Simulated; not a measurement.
# Sn2Ba2Zn2, a composed functional: a self-consistent calculation at fixed positions

Program: an electronic-structure code (development build), plane waves with its own PAW datasets. The cell is a slab in vacuum. It was generated, and needn't be a real material.

## Input

Lengths are in Å, energies in eV and positions fractional. Keys for the starting density, mixing and convergence are left out.

```yaml
crystal:
  lattice:
    - [11.061251, 0.0, 0.0]
    - [-3.219385, 7.72309, 0.0]
    - [0.0, 0.0, 13.171495]
  atoms:
    - { symbol: Sn, position: [0.256272, 0.264013, 0.02306] }
    - { symbol: Sn, position: [0.7765, 0.370201, 0.109536] }
    - { symbol: Ba, position: [0.020419, 0.829419, 0.072222] }
    - { symbol: Ba, position: [0.553805, 0.589224, 0.158262] }
    - { symbol: Zn, position: [0.788773, 0.043202, 0.105649] }
    - { symbol: Zn, position: [0.251814, 0.615131, 0.022037] }
kpoints:
  mp_grid: { grid: [2, 3, 1], shift: [0.5, 0.5, 0.0] }
magnetization:
  spin_polarized: false
scf:
  occupations: { method: fermi_dirac }
  lower_state_search: "off"
hamiltonian:
  pseudopotentials: { kind: paw }
  xc: { exchange: r2scan, correlation: pbesol }
basis:
  ecutwfc: 500
```

## Result

- Free energy: -30700.2883 eV per cell, -5116.7147 eV per atom (its zero depends on the PAW datasets)
- Energy extrapolated to zero smearing: -30700.1005 eV per cell
- Valence electrons: 72
- k-points at the start of the run: 3
- Spin: not polarised

Electrons near each atom are the smooth valence density's integral over a sphere (radii in Å: Sn 1.40, Ba 1.40, Zn 1.40). The spheres may overlap, only waves up to 11 Å⁻¹ are summed, and the values aren't ionic charges.

| Atom | Electrons |
|---|---|
| Sn 1 | 12.05 |
| Sn 2 | 12.09 |
| Ba 3 | 7.29 |
| Ba 4 | 7.29 |
| Zn 5 | 10.92 |
| Zn 6 | 10.87 |

Long-wave Fourier components of the smooth valence density, as the integral over the cell of the density times exp(-iG·r), in electrons:

| h k l | d, Å | Re | Im |
|---|---|---|---|
| 0 0 1 | 13.171 | 58.4 | -31.1 |
| 1 0 0 | 10.210 | 4.84 | 1.29 |
| 1 0 1 | 8.069 | 19.5 | -5.11 |
| 1 0 -1 | 8.069 | -7.19 | -4.77 |
| 1 -1 0 | 7.762 | 5.08 | 7.55 |
| 0 1 0 | 7.723 | -10.4 | -6.79 |
| 1 -1 1 | 6.687 | 5.30 | 5.49 |
| 1 -1 -1 | 6.687 | 1.59 | 8.15 |
| 0 1 1 | 6.662 | -9.96 | -2.38 |
| 0 1 -1 | 6.662 | -5.55 | -10.1 |
| 0 0 2 | 6.586 | 29.1 | -42.5 |
| 1 0 2 | 5.534 | 23.8 | -21.8 |
| 1 0 -2 | 5.534 | -9.41 | -14.6 |
| 2 -1 0 | 5.298 | -2.16 | -18.3 |

This state isn't known to be the ground state.
